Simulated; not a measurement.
# BaSnAg2S4, PBE: a self-consistent calculation at fixed positions

Program: an electronic-structure code (development build), plane waves with its own PAW datasets. The cell is strained, with displaced atoms. It was generated, and needn't be a real material.

## Input

Lengths are in Å, energies in eV and positions fractional. Keys for the starting density, mixing and convergence are left out.

```yaml
crystal:
  lattice:
    - [-3.503108, 3.972258, 3.1617]
    - [3.672916, -4.057096, 3.438742]
    - [3.380711, 3.949627, -3.262171]
  atoms:
    - { symbol: Ba, position: [0.00503, 0.016629, 0.99613] }
    - { symbol: Sn, position: [0.501951, 0.993769, 0.500605] }
    - { symbol: Ag, position: [0.206597, 0.501262, 0.710899] }
    - { symbol: Ag, position: [0.787221, 0.482115, 0.27914] }
    - { symbol: S, position: [0.520478, 0.379978, 0.505576] }
    - { symbol: S, position: [0.868966, 0.998356, 0.460976] }
    - { symbol: S, position: [0.463955, 0.977301, 0.873051] }
    - { symbol: S, position: [0.138242, 0.602316, 0.1287] }
kpoints:
  mp_grid: { grid: [4, 4, 4], shift: [0.0, 0.0, 0.0] }
magnetization:
  spin_polarized: false
scf:
  occupations: { method: fermi_dirac }
  lower_state_search: "off"
hamiltonian:
  pseudopotentials: { kind: paw }
  xc: pbe
basis:
  ecutwfc: 420
```

## Result

- Free energy: -30768.6866 eV per cell, -3846.0858 eV per atom (its zero depends on the PAW datasets)
- Energy extrapolated to zero smearing: -30768.6850 eV per cell
- Valence electrons: 86
- k-points at the start of the run: 36
- Spin: not polarised

Electrons near each atom are the smooth valence density's integral over a sphere (radii in Å: Ba 1.40, Sn 1.40, Ag 1.40, S 1.32). The spheres may overlap, only waves up to 11 Å⁻¹ are summed, and the values aren't ionic charges.

| Atom | Electrons |
|---|---|
| Ba 1 | 7.37 |
| Sn 2 | 12.53 |
| Ag 3 | 18.12 |
| Ag 4 | 18.14 |
| S 5 | 5.43 |
| S 6 | 5.45 |
| S 7 | 5.47 |
| S 8 | 5.48 |

Long-wave Fourier components of the smooth valence density, as the integral over the cell of the density times exp(-iG·r), in electrons:

| h k l | d, Å | Re | Im |
|---|---|---|---|
| 1 -1 0 | 5.342 | -17.8 | 1.85 |
| 0 0 1 | 5.187 | -14.3 | -1.02 |
| 0 1 -1 | 5.128 | 2.12 | -0.36 |
| 1 0 0 | 5.006 | 0.63 | -0.47 |
| 0 1 0 | 4.939 | -12.8 | -1.61 |
| 1 0 -1 | 4.697 | -13.5 | -0.75 |
| 1 -1 1 | 3.959 | -19.1 | 0.03 |
| 1 -1 -1 | 3.522 | 30.9 | -0.96 |
| 1 1 -1 | 3.296 | 29.4 | 0.36 |
| 1 -2 1 | 3.150 | 32.5 | -9.67 |
| 1 0 1 | 3.031 | 33.9 | -6.84 |
| 2 -1 0 | 3.031 | 32.8 | 7.58 |
| 0 1 -2 | 3.023 | 33.3 | -8.53 |
| 1 -2 0 | 2.986 | 6.30 | 6.39 |

This state isn't known to be the ground state.
